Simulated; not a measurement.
# Hg4Br4Se4Cu4, PBE: a self-consistent calculation at fixed positions

Program: an electronic-structure code (development build), plane waves with its own PAW datasets. The cell is a known structure type with other elements put in, then strained and with its atoms displaced. It was generated, and needn't be a real material.

## Input

Lengths are in Å, energies in eV and positions fractional. Keys for the starting density, mixing and convergence are left out.

```yaml
crystal:
  lattice:
    - [10.054737, -0.250699, -0.273936]
    - [-0.23003, 9.56173, -0.253892]
    - [-0.113253, -0.114398, 4.025776]
  atoms:
    - { symbol: Hg, position: [0.253404, 0.233168, 0.47613] }
    - { symbol: Hg, position: [0.763222, 0.766512, 0.524536] }
    - { symbol: Br, position: [0.252155, 0.97215, 0.980587] }
    - { symbol: Br, position: [0.744739, 0.030223, 0.991596] }
    - { symbol: Hg, position: [0.50329, 0.497535, 0.509386] }
    - { symbol: Hg, position: [0.00794, 0.511082, 0.525459] }
    - { symbol: Se, position: [0.476852, 0.242695, 0.516293] }
    - { symbol: Se, position: [0.525488, 0.756124, 0.501114] }
    - { symbol: Se, position: [0.99105, 0.754083, 0.458146] }
    - { symbol: Se, position: [0.005495, 0.238342, 0.532962] }
    - { symbol: Br, position: [0.256182, 0.546394, 0.993435] }
    - { symbol: Br, position: [0.74354, 0.472509, 0.981968] }
    - { symbol: Cu, position: [0.560313, 0.217253, 0.997391] }
    - { symbol: Cu, position: [0.424101, 0.799422, 0.007602] }
    - { symbol: Cu, position: [0.076264, 0.792817, 0.989518] }
    - { symbol: Cu, position: [0.914314, 0.198198, 0.997] }
kpoints:
  mp_grid: { grid: [2, 2, 5], shift: [0.0, 0.0, 0.5] }
magnetization:
  spin_polarized: false
scf:
  occupations: { method: fermi_dirac }
  lower_state_search: "off"
hamiltonian:
  pseudopotentials: { kind: paw }
  xc: pbe
basis:
  ecutwfc: 420
```

## Result

- Free energy: -114765.3510 eV per cell, -7172.8344 eV per atom (its zero depends on the PAW datasets)
- Energy extrapolated to zero smearing: -114765.3494 eV per cell
- Valence electrons: 248
- k-points at the start of the run: 12
- Spin: not polarised

Electrons near each atom are the smooth valence density's integral over a sphere (radii in Å: Hg 1.40, Br 1.40, Se 1.40, Cu 1.40). The spheres may overlap, only waves up to 11 Å⁻¹ are summed, and the values aren't ionic charges.

| Atom | Electrons |
|---|---|
| Hg 1 | 18.76 |
| Hg 2 | 18.73 |
| Br 3 | 6.12 |
| Br 4 | 6.15 |
| Hg 5 | 18.63 |
| Hg 6 | 18.63 |
| Se 7 | 15.69 |
| Se 8 | 15.34 |
| Se 9 | 15.60 |
| Se 10 | 15.29 |
| Br 11 | 6.04 |
| Br 12 | 6.04 |
| Cu 13 | 18.76 |
| Cu 14 | 18.60 |
| Cu 15 | 18.81 |
| Cu 16 | 18.84 |

Long-wave Fourier components of the smooth valence density, as its integral over the cell times exp(-iG·r), in electrons:

| h k l | d, Å | Re | Im |
|---|---|---|---|
| 1 0 0 | 10.033 | -0.67 | -0.74 |
| 0 1 0 | 9.541 | -10.8 | 1.54 |
| 1 -1 0 | 7.098 | 7.18 | -5.45 |
| 1 1 0 | 6.744 | -4.10 | 5.11 |
| 2 0 0 | 5.017 | 73.1 | 4.36 |
| 0 2 0 | 4.771 | -92.0 | -2.99 |
| 2 -1 0 | 4.537 | -28.6 | 5.77 |
| 1 -2 0 | 4.397 | -7.80 | 6.75 |
| 2 1 0 | 4.349 | -15.4 | 4.75 |
| 1 2 0 | 4.225 | 8.35 | -6.79 |
| 0 0 1 | 4.016 | -27.9 | 6.32 |
| 1 0 -1 | 3.805 | 2.00 | -1.81 |
| 0 1 -1 | 3.780 | 38.5 | 2.23 |
| 1 0 1 | 3.657 | -5.89 | 0.73 |

This state isn't known to be the ground state.
